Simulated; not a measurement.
# RbScSe2, PBE: a self-consistent calculation at fixed positions

Program: an electronic-structure code (development build), plane waves with its own PAW datasets. The cell is disordered. It was generated, and needn't be a real material.

## Input

Lengths are in Å, energies in eV and positions fractional. Keys for the starting density, mixing and convergence are left out.

```yaml
crystal:
  lattice:
    - [4.734809, -0.134092, 0.703379]
    - [-0.783942, 4.793653, -0.116008]
    - [-0.324979, 0.326755, 4.688214]
  atoms:
    - { symbol: Rb, position: [0.233397, 0.812681, 0.890664] }
    - { symbol: Sc, position: [0.002202, 0.242853, 0.36007] }
    - { symbol: Se, position: [0.635546, 0.383279, 0.958766] }
    - { symbol: Se, position: [0.73317, 0.684131, 0.498865] }
kpoints:
  mp_grid: { grid: [4, 4, 4], shift: [0.0, 0.0, 0.5] }
magnetization:
  spin_polarized: false
scf:
  occupations: { method: fermi_dirac }
  lower_state_search: "off"
hamiltonian:
  pseudopotentials: { kind: paw }
  xc: pbe
basis:
  ecutwfc: 420
```

## Result

- Free energy: -16342.7765 eV per cell, -4085.6941 eV per atom (its zero depends on the PAW datasets)
- Energy extrapolated to zero smearing: -16342.7336 eV per cell
- Valence electrons: 52
- k-points at the start of the run: 32
- Spin: not polarised

Electrons near each atom are the smooth valence density's integral over a sphere (radii in Å: Rb 1.40, Sc 1.40, Se 1.40). The spheres may overlap, only waves up to 11 Å⁻¹ are summed, and the values aren't ionic charges.

| Atom | Electrons |
|---|---|
| Rb 1 | 7.58 |
| Sc 2 | 9.36 |
| Se 3 | 15.05 |
| Se 4 | 15.10 |

Long-wave Fourier components of the smooth valence density, as its integral over the cell times exp(-iG·r), in electrons:

| h k l | d, Å | Re | Im |
|---|---|---|---|
| 0 1 0 | 4.757 | -12.6 | 0.86 |
| 0 0 1 | 4.685 | -0.87 | 0.86 |
| 1 0 0 | 4.682 | -1.39 | 17.4 |
| 1 -1 0 | 3.721 | 7.26 | -11.3 |
| 1 0 1 | 3.469 | -9.53 | -14.0 |
| 0 1 1 | 3.465 | -8.69 | -11.9 |
| 0 1 -1 | 3.224 | 3.30 | -9.19 |
| 1 0 -1 | 3.175 | -10.6 | 0.26 |
| 1 1 0 | 3.052 | 5.67 | -14.2 |
| 1 -1 1 | 2.934 | -4.68 | -15.2 |
| 1 -1 -1 | 2.894 | -21.8 | -9.81 |
| 1 1 1 | 2.688 | 17.3 | 11.3 |
| 1 1 -1 | 2.444 | 22.5 | 2.08 |
| 0 2 0 | 2.379 | -12.3 | 3.98 |

This state isn't known to be the ground state.
